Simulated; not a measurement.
# PbBa3O, PBE: a self-consistent calculation at fixed positions

Program: an electronic-structure code (development build), plane waves with its own PAW datasets. The cell is strained, with displaced atoms. It was generated, and needn't be a real material.

## Input

Lengths are in Å, energies in eV and positions fractional. Keys for the starting density, mixing and convergence are left out.

```yaml
crystal:
  lattice:
    - [5.474528, -0.068042, 0.021022]
    - [-0.068042, 5.53377, 0.022055]
    - [0.021022, 0.022055, 5.521889]
  atoms:
    - { symbol: Pb, position: [0.999839, 0.994519, 0.004476] }
    - { symbol: Ba, position: [0.990115, 0.485689, 0.505949] }
    - { symbol: Ba, position: [0.491571, 0.033646, 0.499815] }
    - { symbol: Ba, position: [0.49475, 0.49079, 0.00048] }
    - { symbol: O, position: [0.518135, 0.47893, 0.51905] }
kpoints:
  mp_grid: { grid: [4, 3, 3], shift: [0.5, 0.0, 0.0] }
magnetization:
  spin_polarized: false
scf:
  occupations: { method: fermi_dirac }
  lower_state_search: "off"
hamiltonian:
  pseudopotentials: { kind: paw }
  xc: pbe
basis:
  ecutwfc: 420
```

## Result

- Free energy: -30326.7641 eV per cell, -6065.3528 eV per atom (its zero depends on the PAW datasets)
- Energy extrapolated to zero smearing: -30326.7491 eV per cell
- Valence electrons: 50
- k-points at the start of the run: 18
- Spin: not polarised

Electrons near each atom are the smooth valence density's integral over a sphere (radii in Å: Pb 1.40, Ba 1.40, O 0.95). The spheres may overlap, only waves up to 11 Å⁻¹ are summed, and the values aren't ionic charges.

| Atom | Electrons |
|---|---|
| Pb 1 | 12.07 |
| Ba 2 | 7.40 |
| Ba 3 | 7.42 |
| Ba 4 | 7.39 |
| O 5 | 5.60 |

Long-wave Fourier components of the smooth valence density, as its integral over the cell times exp(-iG·r), in electrons:

| h k l | d, Å | Re | Im |
|---|---|---|---|
| 0 1 0 | 5.532 | -1.02 | -2.85 |
| 0 0 1 | 5.522 | -0.92 | 0.59 |
| 1 0 0 | 5.473 | -0.93 | 0.51 |
| 1 -1 0 | 3.940 | 9.74 | -2.94 |
| 0 1 1 | 3.924 | 9.84 | 1.17 |
| 1 0 1 | 3.902 | 9.56 | -1.49 |
| 0 1 -1 | 3.892 | 9.59 | 3.30 |
| 1 0 -1 | 3.872 | 9.70 | -0.12 |
| 1 1 0 | 3.844 | 9.71 | 0.91 |
| 1 -1 -1 | 3.208 | 14.6 | 1.53 |
| 1 -1 1 | 3.207 | 14.8 | 1.89 |
| 1 1 1 | 3.171 | 14.3 | 0.70 |
| 1 1 -1 | 3.138 | 14.0 | 0.28 |
| 0 2 0 | 2.766 | 19.4 | 1.29 |

This state isn't known to be the ground state.
